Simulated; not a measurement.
# Cu4Bi8S16K4, a composed functional: a self-consistent calculation at fixed positions

Program: an electronic-structure code (development build), plane waves with its own PAW datasets. The cell is a slab in vacuum. It was generated, and needn't be a real material.

## Input

Lengths are in Å, energies in eV and positions fractional. Keys for the starting density, mixing and convergence are left out.

```yaml
crystal:
  lattice:
    - [3.946341, 0.0, 0.0]
    - [2.014125, 6.630232, 0.0]
    - [0.0, 0.0, 37.051806]
  atoms:
    - { symbol: Cu, position: [0.183821, 0.633633, 0.25723] }
    - { symbol: Cu, position: [0.158054, 0.590806, 0.63085] }
    - { symbol: Cu, position: [0.861108, 0.267718, 0.064669] }
    - { symbol: Cu, position: [0.80429, 0.224291, 0.434687] }
    - { symbol: Bi, position: [0.494806, 0.123457, 0.375361] }
    - { symbol: Bi, position: [0.411054, 0.083841, 0.739902] }
    - { symbol: Bi, position: [0.659169, 0.747528, 0.185674] }
    - { symbol: Bi, position: [0.713118, 0.605622, 0.550789] }
    - { symbol: S, position: [0.323346, 0.463554, 0.193785] }
    - { symbol: S, position: [0.330502, 0.391004, 0.577292] }
    - { symbol: S, position: [0.799522, 0.469164, 0.006064] }
    - { symbol: S, position: [0.799277, 0.489064, 0.386207] }
    - { symbol: S, position: [0.309163, 0.38215, 0.294471] }
    - { symbol: S, position: [0.403339, 0.324509, 0.671601] }
    - { symbol: S, position: [0.665282, 0.54367, 0.104392] }
    - { symbol: S, position: [0.798552, 0.446358, 0.483488] }
    - { symbol: Bi, position: [0.679596, 0.639658, 0.32147] }
    - { symbol: Bi, position: [0.745822, 0.582026, 0.696988] }
    - { symbol: Bi, position: [0.377508, 0.287096, 0.139762] }
    - { symbol: Bi, position: [0.440414, 0.174898, 0.515751] }
    - { symbol: S, position: [0.099044, 0.91536, 0.344996] }
    - { symbol: S, position: [0.106242, 0.813467, 0.720783] }
    - { symbol: S, position: [0.998977, 0.995004, 0.156953] }
    - { symbol: S, position: [0.105933, 0.928559, 0.535478] }
    - { symbol: K, position: [0.061284, 0.794948, 0.058168] }
    - { symbol: K, position: [0.187973, 0.673699, 0.435614] }
    - { symbol: K, position: [0.927274, 0.185425, 0.243919] }
    - { symbol: K, position: [0.953389, 0.100021, 0.6213] }
    - { symbol: S, position: [0.44057, 0.117662, 0.066014] }
    - { symbol: S, position: [0.480432, 0.029781, 0.432799] }
    - { symbol: S, position: [0.619424, 0.822605, 0.241506] }
    - { symbol: S, position: [0.546865, 0.749245, 0.623802] }
kpoints:
  mp_grid: { grid: [5, 3, 1], shift: [0.5, 0.5, 0.0] }
magnetization:
  spin_polarized: false
scf:
  occupations: { method: cold, width: 0.0508 }
  lower_state_search: "off"
hamiltonian:
  pseudopotentials: { kind: paw }
  xc: { exchange: { rpw86: 0.49, slater: 0.51 }, correlation: pbe }
basis:
  ecutwfc: 420
```

## Result

- Free energy: -144397.3474 eV per cell, -4512.4171 eV per atom (its zero depends on the PAW datasets)
- Energy extrapolated to zero smearing: -144397.3448 eV per cell
- Valence electrons: 328
- k-points at the start of the run: 8
- Spin: not polarised

Electrons near each atom are the smooth valence density's integral over a sphere (radii in Å: Cu 1.40, Bi 1.40, S 1.32, K 1.40). The spheres may overlap, only waves up to 11 Å⁻¹ are summed, and the values aren't ionic charges.

| Atom | Electrons |
|---|---|
| Cu 1 | 18.72 |
| Cu 2 | 18.84 |
| Cu 3 | 18.70 |
| Cu 4 | 18.75 |
| Bi 5 | 12.95 |
| Bi 6 | 12.66 |
| Bi 7 | 13.06 |
| Bi 8 | 12.74 |
| S 9 | 5.52 |
| S 10 | 5.39 |
| S 11 | 4.87 |
| S 12 | 5.26 |
| S 13 | 5.34 |
| S 14 | 5.27 |
| S 15 | 5.20 |
| S 16 | 5.30 |
| Bi 17 | 12.71 |
| Bi 18 | 12.74 |
| Bi 19 | 12.81 |
| Bi 20 | 12.72 |
| S 21 | 5.33 |
| S 22 | 5.32 |
| S 23 | 5.26 |
| S 24 | 5.30 |
| K 25 | 7.88 |
| K 26 | 7.91 |
| K 27 | 7.88 |
| K 28 | 7.89 |
| S 29 | 5.34 |
| S 30 | 5.66 |
| S 31 | 5.72 |
| S 32 | 5.41 |

Long-wave Fourier components of the smooth valence density, as its integral over the cell times exp(-iG·r), in electrons:

| h k l | d, Å | Re | Im |
|---|---|---|---|
| 0 0 1 | 37.052 | -74.5 | -64.6 |
| 0 0 2 | 18.526 | -9.81 | -67.9 |
| 0 0 3 | 12.351 | 21.0 | -25.9 |
| 0 0 4 | 9.263 | -1.06 | 5.06 |
| 0 0 5 | 7.410 | -6.02 | -26.5 |
| 0 1 0 | 6.630 | -32.5 | -11.3 |
| 0 1 1 | 6.527 | 2.45 | -0.37 |
| 0 1 -1 | 6.527 | 11.8 | -9.24 |
| 0 1 2 | 6.242 | 15.7 | -19.7 |
| 0 1 -2 | 6.242 | -0.04 | -70.6 |
| 0 0 6 | 6.175 | -30.5 | -20.0 |
| 0 1 3 | 5.842 | -75.6 | -15.6 |
| 0 1 -3 | 5.842 | 36.0 | 53.6 |
| 0 1 4 | 5.391 | 4.29 | 13.3 |

This state isn't known to be the ground state.
